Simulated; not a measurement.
# Ge2Eu2Mn2, PBE +U with spin-orbit coupling: a self-consistent calculation at fixed positions

Program: an electronic-structure code (development build), plane waves with its own PAW datasets. The cell is a known structure type with other elements put in, at an estimated volume. It was generated, and needn't be a real material.

## Input

Lengths are in Å, energies in eV and positions fractional. Keys for the starting density, mixing and convergence are left out.

```yaml
crystal:
  lattice:
    - [4.35276662, 0.0, 0.0]
    - [0.0, 4.35276662, 0.0]
    - [0.0, 0.0, 7.39364325]
  atoms:
    - { symbol: Ge, position: [0.0, 0.5, 0.721] }
    - { symbol: Ge, position: [0.5, 0.0, 0.279] }
    - { symbol: Eu, position: [0.0, 0.5, 0.165], spin: 7, spin_axis: [0.0, 0.0, 1.0] }
    - { symbol: Eu, position: [0.5, 0.0, 0.835], spin: 7, spin_axis: [0.0, 0.0, 1.0] }
    - { symbol: Mn, position: [0.0, 0.0, 0.0], spin: 4.5, spin_axis: [0.0, 0.0, 1.0] }
    - { symbol: Mn, position: [0.5, 0.5, 0.0], spin: 4.5, spin_axis: [0.0, 0.0, 1.0] }
kpoints:
  mp_grid: { grid: [4, 4, 3], shift: [0.0, 0.0, 0.5] }
magnetization:
  noncollinear: true
  spin_orbit: true
scf:
  occupations: { method: fermi_dirac }
hamiltonian:
  pseudopotentials: { kind: paw_fr }
  xc: pbe
  hubbard:
    projectors: all-electron-ortho-atomic
    sites:
      - { species: Eu, l: f, u_eff: 3.94 }
      - { species: Mn, l: d, u_eff: 6.0 }
basis:
  ecutwfc: 420
```

## Result

- Free energy: -33928.2402 eV per cell, -5654.7067 eV per atom (its zero depends on the PAW datasets)
- Energy extrapolated to zero smearing: -33928.1793 eV per cell
- Valence electrons: 92
- k-points at the start of the run: 12
- Spin: spinor wavefunctions
- Total spin moment of the cell: about (0.0, 0.0, 5.3) μB

Electrons near each atom are the smooth valence density's integral over a sphere (radii in Å: Ge 1.40, Eu 1.40, Mn 1.40). The spheres may overlap, only waves up to 11 Å⁻¹ are summed, and the values aren't ionic charges. The spin moments are the program's own, under a smooth weight round each atom that overlaps its neighbours', so an atom can show some of a neighbour's spin and they needn't add up to the total.

| Atom | Electrons | Spin moment (x, y, z), μB |
|---|---|---|
| Ge 1 | 12.73 | 0.00, 0.00, -0.02 |
| Ge 2 | 12.73 | 0.00, 0.00, -0.02 |
| Eu 3 | 15.35 | 0.00, 0.00, 6.28 |
| Eu 4 | 15.35 | 0.00, 0.00, 6.28 |
| Mn 5 | 14.62 | 0.00, 0.00, -3.71 |
| Mn 6 | 14.62 | 0.00, 0.00, -3.71 |

Eigenvalues of the Hubbard occupation matrices (spin and orbital together):

- Eu 3 4f: 0.00 0.00 0.00 0.00 0.01 0.01 0.01 0.96 0.97 0.97 0.97 0.98 0.98 0.98
- Eu 4 4f: 0.00 0.00 0.00 0.00 0.01 0.01 0.01 0.96 0.97 0.97 0.97 0.98 0.98 0.98
- Mn 5 3d: 0.07 0.07 0.07 0.14 0.26 0.96 0.97 0.97 0.97 0.97
- Mn 6 3d: 0.07 0.07 0.07 0.14 0.26 0.96 0.97 0.97 0.97 0.97

Long-wave Fourier components of the smooth valence density, as its integral over the cell times exp(-iG·r), in electrons:

| h k l | d, Å | Re | Im |
|---|---|---|---|
| 0 0 1 | 7.394 | 38.7 | 0.00 |
| 0 1 1 | 3.751 | 0.00 | -1.52 |
| 0 1 -1 | 3.751 | 0.00 | 1.52 |
| 1 0 1 | 3.751 | 0.00 | 1.52 |
| 1 0 -1 | 3.751 | 0.00 | -1.52 |
| 0 0 2 | 3.697 | -7.84 | 0.00 |
| 1 1 0 | 3.078 | -18.4 | 0.00 |
| 1 -1 0 | 3.078 | -18.4 | 0.00 |
| 1 1 1 | 2.841 | 13.8 | 0.00 |
| 1 1 -1 | 2.841 | 13.8 | 0.00 |
| 1 -1 1 | 2.841 | 13.8 | 0.00 |
| 1 -1 -1 | 2.841 | 13.8 | 0.00 |
| 0 1 2 | 2.818 | 0.00 | 22.8 |
| 0 1 -2 | 2.818 | 0.00 | -22.8 |

This state isn't known to be the ground state.
